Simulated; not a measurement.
# As4I2Co2TaGa, a composed functional: a self-consistent calculation at fixed positions

Program: an electronic-structure code (development build), plane waves with its own PAW datasets. The cell is a stack of two films. It was generated, and needn't be a real material.

## Input

Lengths are in Å, energies in eV and positions fractional. Keys for the starting density, mixing and convergence are left out.

```yaml
crystal:
  lattice:
    - [4.336776, -0.009516, -0.014375]
    - [0.009516, -4.403652, -0.01183]
    - [-0.043796, 0.036043, 13.246218]
  atoms:
    - { symbol: As, position: [0.050761, 0.462162, 0.589752] }
    - { symbol: As, position: [0.565101, 0.940058, 0.120545] }
    - { symbol: As, position: [0.557885, 0.451167, 0.342701] }
    - { symbol: As, position: [0.069632, 0.944042, 0.352068] }
    - { symbol: I, position: [0.069754, 0.456048, 0.165716] }
    - { symbol: I, position: [0.546141, 0.952912, 0.540754] }
    - { symbol: Co, position: [0.848962, 0.07276, 0.802893] }
    - { symbol: Co, position: [0.329895, 0.564266, 0.804542] }
    - { symbol: Ta, position: [0.326825, 0.075168, 0.920765] }
    - { symbol: Ga, position: [0.844155, 0.577272, 0.913699] }
kpoints:
  mp_grid: { grid: [4, 4, 2], shift: [0.0, 0.5, 0.5] }
magnetization:
  spin_polarized: false
scf:
  occupations: { method: fermi_dirac }
  lower_state_search: "off"
hamiltonian:
  pseudopotentials: { kind: paw }
  xc: { exchange: slater, correlation: pbe }
basis:
  ecutwfc: 420
```

## Result

- Free energy: -56865.4919 eV per cell, -5686.5492 eV per atom (its zero depends on the PAW datasets)
- Energy extrapolated to zero smearing: -56865.3199 eV per cell
- Valence electrons: 154
- k-points at the start of the run: 16
- Spin: not polarised

Electrons near each atom are the smooth valence density's integral over a sphere (radii in Å: As 1.40, I 1.40, Co 1.39, Ta 1.40, Ga 1.40). The spheres may overlap, only waves up to 11 Å⁻¹ are summed, and the values aren't ionic charges.

| Atom | Electrons |
|---|---|
| As 1 | 13.47 |
| As 2 | 13.61 |
| As 3 | 13.52 |
| As 4 | 13.52 |
| I 5 | 14.87 |
| I 6 | 14.86 |
| Co 7 | 16.25 |
| Co 8 | 16.29 |
| Ta 9 | 10.85 |
| Ga 10 | 11.91 |

Long-wave Fourier components of the smooth valence density, as its integral over the cell times exp(-iG·r), in electrons:

| h k l | d, Å | Re | Im |
|---|---|---|---|
| 0 0 1 | 13.246 | 6.75 | 7.84 |
| 0 0 2 | 6.623 | -10.2 | 18.9 |
| 0 0 3 | 4.415 | -30.1 | 9.57 |
| 0 1 0 | 4.404 | -2.39 | 2.54 |
| 1 0 0 | 4.337 | 2.51 | -1.65 |
| 0 1 -1 | 4.186 | -2.70 | 1.40 |
| 0 1 1 | 4.172 | -0.76 | -0.74 |
| 1 0 -1 | 4.130 | 2.17 | -2.40 |
| 1 0 1 | 4.113 | 0.77 | 5.13 |
| 0 1 -2 | 3.676 | 12.8 | 2.98 |
| 0 1 2 | 3.658 | 11.3 | 6.39 |
| 1 0 -2 | 3.639 | -9.00 | 4.79 |
| 1 0 2 | 3.617 | -11.4 | 4.21 |
| 0 0 4 | 3.312 | -36.1 | -34.1 |

This state isn't known to be the ground state.
